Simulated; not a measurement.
# HgAs2O6, r2SCAN0: a self-consistent calculation at fixed positions

Program: an electronic-structure code (development build), plane waves with its own PAW datasets. The cell matches entry 8101392 of the Crystallography Open Database, at 1.008 times its volume per atom.

## Input

Lengths are in Å, energies in eV and positions fractional. Keys for the starting density, mixing and convergence are left out.

```yaml
crystal:
  lattice:
    - [4.862509, 0.0, 0.0]
    - [-2.431254, 4.21106, 0.0]
    - [0.0, 0.0, 4.997952]
  atoms:
    - { symbol: Hg, position: [0.0, 0.0, 0.0] }
    - { symbol: As, position: [0.3333, 0.6667, 0.5] }
    - { symbol: As, position: [0.6667, 0.3333, 0.5] }
    - { symbol: O, position: [0.38, 0.0, 0.2955] }
    - { symbol: O, position: [0.0, 0.38, 0.2955] }
    - { symbol: O, position: [0.62, 0.62, 0.2955] }
    - { symbol: O, position: [0.0, 0.62, 0.7045] }
    - { symbol: O, position: [0.62, 0.0, 0.7045] }
    - { symbol: O, position: [0.38, 0.38, 0.7045] }
kpoints:
  mp_grid: { grid: [3, 3, 2], shift: [0, 0, 0] }
magnetization:
  spin_polarized: false
scf:
  occupations: { method: fermi_dirac, width: 0.0446 }
hamiltonian:
  pseudopotentials: { kind: paw }
  xc: r2scan0
basis:
  ecutwfc: 500
```

## Result

The hybrid ran on the mesh above. Its free energy and density were then corrected to a 4×4×4 mesh, by adding the change that an r2SCAN run showed between the two meshes.

- Free energy: -26956.1812 eV per cell, -2995.1312 eV per atom (its zero depends on the PAW datasets)
- Valence electrons: 86
- k-points at the start of the run: 8
- Spin: not polarised

Electrons near each atom are the smooth valence density's integral over a sphere (radii in Å: Hg 1.40, As 1.40, O 0.95). The spheres may overlap, only waves up to 11 Å⁻¹ are summed, and the values aren't ionic charges.

| Atom | Electrons |
|---|---|
| Hg 1 | 18.33 |
| As 2 | 16.25 |
| As 3 | 16.25 |
| O 4 | 5.84 |
| O 5 | 5.84 |
| O 6 | 5.84 |
| O 7 | 5.84 |
| O 8 | 5.84 |
| O 9 | 5.84 |

Long-wave Fourier components of the smooth valence density, as its integral over the cell times exp(-iG·r), in electrons:

| h k l | d, Å | Re | Im |
|---|---|---|---|
| 0 0 1 | 4.998 | -17.4 | 0.00 |
| 0 1 0 | 4.211 | -0.98 | 0.00 |
| 1 0 0 | 4.211 | -0.98 | 0.00 |
| 1 -1 0 | 4.211 | -0.99 | 0.00 |
| 0 1 1 | 3.220 | 24.5 | 0.00 |
| 0 1 -1 | 3.220 | 24.5 | 0.00 |
| 1 0 1 | 3.220 | 24.5 | 0.00 |
| 1 0 -1 | 3.220 | 24.5 | 0.00 |
| 1 -1 1 | 3.220 | 24.5 | 0.00 |
| 1 -1 -1 | 3.220 | 24.5 | 0.00 |
| 0 0 2 | 2.499 | 8.27 | 0.00 |
| 1 1 0 | 2.431 | 16.5 | 0.00 |
| 1 -2 0 | 2.431 | 16.5 | 0.00 |
| 2 -1 0 | 2.431 | 16.5 | 0.00 |

This state isn't known to be the ground state.
